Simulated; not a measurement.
# Ti4Te6Pt6, PBE: a self-consistent calculation at fixed positions

Program: an electronic-structure code (development build), plane waves with its own PAW datasets. The cell is a known structure type with other elements put in, then strained and with its atoms displaced. It was generated, and needn't be a real material.

## Input

Lengths are in Å, energies in eV and positions fractional. Keys for the starting density, mixing and convergence are left out.

```yaml
crystal:
  lattice:
    - [8.662835, -0.002957, 0.026711]
    - [-4.333978, 7.524948, -0.018969]
    - [0.018578, -0.004508, 6.023571]
  atoms:
    - { symbol: Ti, position: [0.330167, 0.668025, 0.990717] }
    - { symbol: Ti, position: [0.65075, 0.327237, 0.477405] }
    - { symbol: Ti, position: [0.66627, 0.328455, 0.007051] }
    - { symbol: Ti, position: [0.348506, 0.662945, 0.497409] }
    - { symbol: Te, position: [0.235326, 0.003046, 0.24094] }
    - { symbol: Te, position: [0.238141, 0.236936, 0.739111] }
    - { symbol: Te, position: [0.980025, 0.219482, 0.248241] }
    - { symbol: Te, position: [0.755139, 0.991671, 0.74095] }
    - { symbol: Te, position: [0.773258, 0.772259, 0.247181] }
    - { symbol: Te, position: [0.001985, 0.747903, 0.741471] }
    - { symbol: Pt, position: [0.609439, 0.997958, 0.250902] }
    - { symbol: Pt, position: [0.612036, 0.617409, 0.749843] }
    - { symbol: Pt, position: [0.002557, 0.603903, 0.251442] }
    - { symbol: Pt, position: [0.391715, 0.993595, 0.747036] }
    - { symbol: Pt, position: [0.371986, 0.372128, 0.245696] }
    - { symbol: Pt, position: [0.006494, 0.401949, 0.764646] }
kpoints:
  mp_grid: { grid: [3, 3, 3], shift: [0.0, 0.5, 0.5] }
magnetization:
  spin_polarized: false
scf:
  occupations: { method: fermi_dirac }
  lower_state_search: "off"
hamiltonian:
  pseudopotentials: { kind: paw }
  xc: pbe
basis:
  ecutwfc: 420
```

## Result

- Free energy: -127014.5266 eV per cell, -7938.4079 eV per atom (its zero depends on the PAW datasets)
- Energy extrapolated to zero smearing: -127014.2208 eV per cell
- Valence electrons: 252
- k-points at the start of the run: 14
- Spin: not polarised

Electrons near each atom are the smooth valence density's integral over a sphere (radii in Å: Ti 1.40, Te 1.40, Pt 1.40). The spheres may overlap, only waves up to 11 Å⁻¹ are summed, and the values aren't ionic charges.

| Atom | Electrons |
|---|---|
| Ti 1 | 10.44 |
| Ti 2 | 10.43 |
| Ti 3 | 10.43 |
| Ti 4 | 10.43 |
| Te 5 | 13.87 |
| Te 6 | 13.84 |
| Te 7 | 13.88 |
| Te 8 | 13.85 |
| Te 9 | 13.86 |
| Te 10 | 13.85 |
| Pt 11 | 16.78 |
| Pt 12 | 16.75 |
| Pt 13 | 16.71 |
| Pt 14 | 16.73 |
| Pt 15 | 16.76 |
| Pt 16 | 16.72 |

Long-wave Fourier components of the smooth valence density, as its integral over the cell times exp(-iG·r), in electrons:

| h k l | d, Å | Re | Im |
|---|---|---|---|
| 0 1 0 | 7.524 | -3.90 | 0.79 |
| 1 -1 0 | 7.510 | -7.45 | 1.69 |
| 1 0 0 | 7.505 | -6.26 | -0.65 |
| 0 0 1 | 6.024 | 0.14 | -1.62 |
| 1 -1 1 | 4.713 | -4.60 | -1.15 |
| 1 0 1 | 4.708 | 4.67 | -2.42 |
| 0 1 -1 | 4.705 | 4.75 | 2.73 |
| 0 1 1 | 4.699 | -7.62 | -4.42 |
| 1 0 -1 | 4.687 | 0.03 | 1.34 |
| 1 -1 -1 | 4.685 | -1.18 | 1.31 |
| 1 -2 0 | 4.342 | -15.4 | 3.88 |
| 1 1 0 | 4.339 | -25.6 | 3.81 |
| 2 -1 0 | 4.331 | -23.0 | -2.13 |
| 0 2 0 | 3.762 | -4.01 | -2.05 |

This state isn't known to be the ground state.
